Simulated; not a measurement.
# Cl6SiCu, r2SCAN +U: a self-consistent calculation at fixed positions

Program: an electronic-structure code (development build), plane waves with its own PAW datasets. The cell is a known structure type with other elements put in, then strained and with its atoms displaced. It was generated, and needn't be a real material.

## Input

Lengths are in Å, energies in eV and positions fractional. Keys for the starting density, mixing and convergence are left out.

```yaml
crystal:
  lattice:
    - [3.526634, 1.802363, 5.146491]
    - [-2.817826, 5.570257, 0.081011]
    - [-2.992474, 1.965294, 5.135399]
  atoms:
    - { symbol: Cl, position: [0.763223, 0.243186, 0.111205] }
    - { symbol: Cl, position: [0.25732, 0.758308, 0.882016] }
    - { symbol: Cl, position: [0.738924, 0.613769, 0.529959] }
    - { symbol: Cl, position: [0.265541, 0.39244, 0.475709] }
    - { symbol: Si, position: [0.494529, 0.491195, 0.005007] }
    - { symbol: Cu, position: [0.993762, 0.996992, 0.006713] }
    - { symbol: Cl, position: [0.249835, 0.131996, 0.119891] }
    - { symbol: Cl, position: [0.741764, 0.858578, 0.892164] }
kpoints:
  mp_grid: { grid: [4, 4, 4], shift: [0.0, 0.0, 0.5] }
magnetization:
  spin_polarized: true
scf:
  occupations: { method: fermi_dirac, width: 0.0298 }
hamiltonian:
  pseudopotentials: { kind: paw }
  xc: r2scan
  hubbard:
    projectors: all-electron-ortho-atomic
    sites:
      - { species: Cu, l: d, u_eff: 5.5 }
      - { species: Cl, l: p, u_eff: 0.0 }
    v: [{ species: [Cu, Cl], l: [d, p], v: 0.38, r_cut: 2.698 }]
basis:
  ecutwfc: 500
```

## Result

- Free energy: -13776.9467 eV per cell, -1722.1183 eV per atom (its zero depends on the PAW datasets)
- Energy extrapolated to zero smearing: -13776.9467 eV per cell
- Valence electrons: 65
- k-points at the start of the run: 32
- Spin: collinear
- Total spin moment of the cell: about 1.0 μB

Electrons near each atom are the smooth valence density's integral over a sphere (radii in Å: Cl 1.28, Si 1.40, Cu 1.40). The spheres may overlap, only waves up to 11 Å⁻¹ are summed, and the values aren't ionic charges. The spin moments are the program's own, from other spheres that don't overlap.

| Atom | Electrons | Spin moment, μB |
|---|---|---|
| Cl 1 | 6.22 | 0.09 |
| Cl 2 | 6.22 | 0.07 |
| Cl 3 | 6.24 | 0.03 |
| Cl 4 | 6.21 | 0.03 |
| Si 5 | 3.23 | 0.01 |
| Cu 6 | 18.37 | 0.58 |
| Cl 7 | 6.22 | 0.05 |
| Cl 8 | 6.21 | 0.07 |

Long-wave Fourier components of the smooth valence density, as its integral over the cell times exp(-iG·r), in electrons:

| h k l | d, Å | Re | Im |
|---|---|---|---|
| 1 0 0 | 5.438 | 13.6 | 0.59 |
| 0 1 1 | 5.143 | 14.9 | -0.81 |
| 0 1 0 | 5.131 | 13.9 | 0.58 |
| 1 0 1 | 5.110 | 13.6 | -0.26 |
| 1 1 1 | 4.525 | 23.1 | -0.56 |
| 0 0 1 | 4.520 | 23.6 | -0.68 |
| 1 -1 0 | 4.467 | 22.8 | 0.95 |
| 1 1 0 | 3.271 | 13.1 | 0.24 |
| 1 -1 -1 | 3.255 | 11.0 | 1.58 |
| 2 0 1 | 3.240 | 12.4 | 0.79 |
| 1 1 2 | 3.130 | 5.33 | 0.14 |
| 0 2 1 | 3.121 | 4.04 | -0.20 |
| 1 -1 1 | 3.105 | 7.20 | -0.13 |
| 1 0 -1 | 2.804 | 14.9 | 1.68 |

This state isn't known to be the ground state.
